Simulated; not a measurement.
# CdTiO3, a composed functional: a self-consistent calculation at fixed positions

Program: an electronic-structure code (development build), plane waves with its own PAW datasets. The cell matches entry 1010902 of the Crystallography Open Database, at 0.972 times its volume per atom.

## Input

Lengths are in Å, energies in eV and positions fractional. Keys for the starting density, mixing and convergence are left out.

```yaml
crystal:
  lattice:
    - [3.7145713, 0.0, 0.0]
    - [0.0, 3.7145713, 0.0]
    - [0.0, 0.0, 3.7145713]
  atoms:
    - { symbol: Cd, position: [0.0, 0.0, 0.0] }
    - { symbol: Ti, position: [0.5, 0.5, 0.5] }
    - { symbol: O, position: [0.0, 0.0, 0.5] }
    - { symbol: O, position: [0.5, 0.0, 0.0] }
    - { symbol: O, position: [0.0, 0.5, 0.0] }
kpoints:
  mp_grid: { grid: [5, 5, 5], shift: [0.5, 0.5, 0.5] }
magnetization:
  spin_polarized: false
scf:
  occupations: { method: gaussian, width: 0.0107 }
  lower_state_search: "off"
hamiltonian:
  pseudopotentials: { kind: paw }
  xc: { exchange: { rpw86: 0.66, b88: 0.34 }, correlation: lda }
basis:
  ecutwfc: 420
```

## Result

- Free energy: -12613.7949 eV per cell, -2522.7590 eV per atom (its zero depends on the PAW datasets)
- Energy extrapolated to zero smearing: -12613.7936 eV per cell
- Valence electrons: 50
- k-points at the start of the run: 10
- Spin: not polarised

Electrons near each atom are the smooth valence density's integral over a sphere (radii in Å: Cd 1.40, Ti 1.40, O 0.95). The spheres may overlap, only waves up to 11 Å⁻¹ are summed, and the values aren't ionic charges.

| Atom | Electrons |
|---|---|
| Cd 1 | 21.07 |
| Ti 2 | 10.35 |
| O 3 | 5.88 |
| O 4 | 5.88 |
| O 5 | 5.88 |

Long-wave Fourier components of the smooth valence density, as the integral over the cell of the density times exp(-iG·r), in electrons:

| h k l | d, Å | Re | Im |
|---|---|---|---|
| 0 0 1 | 3.715 | 11.8 | 0.00 |
| 0 1 0 | 3.715 | 11.8 | 0.00 |
| 1 0 0 | 3.715 | 11.8 | 0.00 |
| 0 1 1 | 2.627 | 14.5 | 0.00 |
| 0 1 -1 | 2.627 | 14.5 | 0.00 |
| 1 0 1 | 2.627 | 14.5 | 0.00 |
| 1 0 -1 | 2.627 | 14.5 | 0.00 |
| 1 1 0 | 2.627 | 14.5 | 0.00 |
| 1 -1 0 | 2.627 | 14.5 | 0.00 |
| 1 1 1 | 2.145 | -5.37 | 0.00 |
| 1 1 -1 | 2.145 | -5.37 | 0.00 |
| 1 -1 1 | 2.145 | -5.37 | 0.00 |
| 1 -1 -1 | 2.145 | -5.37 | 0.00 |
| 0 0 2 | 1.857 | 21.3 | 0.00 |

This state isn't known to be the ground state.
